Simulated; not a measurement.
# F6PdZr2Bi, PBE: a self-consistent calculation at fixed positions

Program: an electronic-structure code (development build), plane waves with its own PAW datasets. The cell is a known structure type with other elements put in, then strained and with its atoms displaced. It was generated, and needn't be a real material.

## Input

Lengths are in Å, energies in eV and positions fractional. Keys for the starting density, mixing and convergence are left out.

```yaml
crystal:
  lattice:
    - [-0.012493, 4.115123, 4.114435]
    - [4.110122, 1.6e-05, 4.101926]
    - [4.117477, 4.109969, -0.00734]
  atoms:
    - { symbol: F, position: [0.787723, 0.241318, 0.220052] }
    - { symbol: F, position: [0.244996, 0.769493, 0.230145] }
    - { symbol: F, position: [0.231441, 0.757203, 0.764634] }
    - { symbol: F, position: [0.776929, 0.241043, 0.766865] }
    - { symbol: F, position: [0.231368, 0.231577, 0.770517] }
    - { symbol: F, position: [0.770464, 0.763598, 0.230028] }
    - { symbol: Pd, position: [0.495939, 0.50299, 0.497048] }
    - { symbol: Zr, position: [0.246675, 0.275226, 0.243191] }
    - { symbol: Zr, position: [0.748147, 0.762143, 0.735124] }
    - { symbol: Bi, position: [0.017815, 0.005931, 0.989391] }
kpoints:
  mp_grid: { grid: [4, 4, 4], shift: [0.5, 0.5, 0.0] }
magnetization:
  spin_polarized: false
scf:
  occupations: { method: fermi_dirac }
  lower_state_search: "off"
hamiltonian:
  pseudopotentials: { kind: paw }
  xc: pbe
basis:
  ecutwfc: 420
```

## Result

- Free energy: -32571.4903 eV per cell, -3257.1490 eV per atom (its zero depends on the PAW datasets)
- Energy extrapolated to zero smearing: -32571.3007 eV per cell
- Valence electrons: 99
- k-points at the start of the run: 32
- Spin: not polarised

Electrons near each atom are the smooth valence density's integral over a sphere (radii in Å: F 0.96, Pd 1.40, Zr 1.40, Bi 1.40). The spheres may overlap, only waves up to 11 Å⁻¹ are summed, and the values aren't ionic charges.

| Atom | Electrons |
|---|---|
| F 1 | 6.81 |
| F 2 | 6.82 |
| F 3 | 6.80 |
| F 4 | 6.81 |
| F 5 | 6.89 |
| F 6 | 6.76 |
| Pd 7 | 17.38 |
| Zr 8 | 9.83 |
| Zr 9 | 9.83 |
| Bi 10 | 14.36 |

Long-wave Fourier components of the smooth valence density, as its integral over the cell times exp(-iG·r), in electrons:

| h k l | d, Å | Re | Im |
|---|---|---|---|
| 1 0 0 | 4.763 | 1.07 | -1.84 |
| 0 0 1 | 4.755 | 0.38 | 0.51 |
| 1 1 1 | 4.744 | 0.10 | -1.45 |
| 0 1 0 | 4.744 | -1.61 | -0.04 |
| 0 1 1 | 4.120 | 21.1 | 0.35 |
| 1 0 1 | 4.112 | 21.2 | -0.71 |
| 1 1 0 | 4.112 | 20.9 | -1.80 |
| 1 0 -1 | 2.917 | 20.6 | -1.54 |
| 1 -1 0 | 2.913 | 20.2 | 2.26 |
| 2 1 1 | 2.910 | 20.1 | -0.13 |
| 1 1 2 | 2.909 | 20.2 | 1.28 |
| 0 1 -1 | 2.906 | 20.0 | -3.47 |
| 1 2 1 | 2.903 | 19.6 | -4.03 |
| 1 -1 -1 | 2.488 | -5.55 | -0.80 |

This state isn't known to be the ground state.
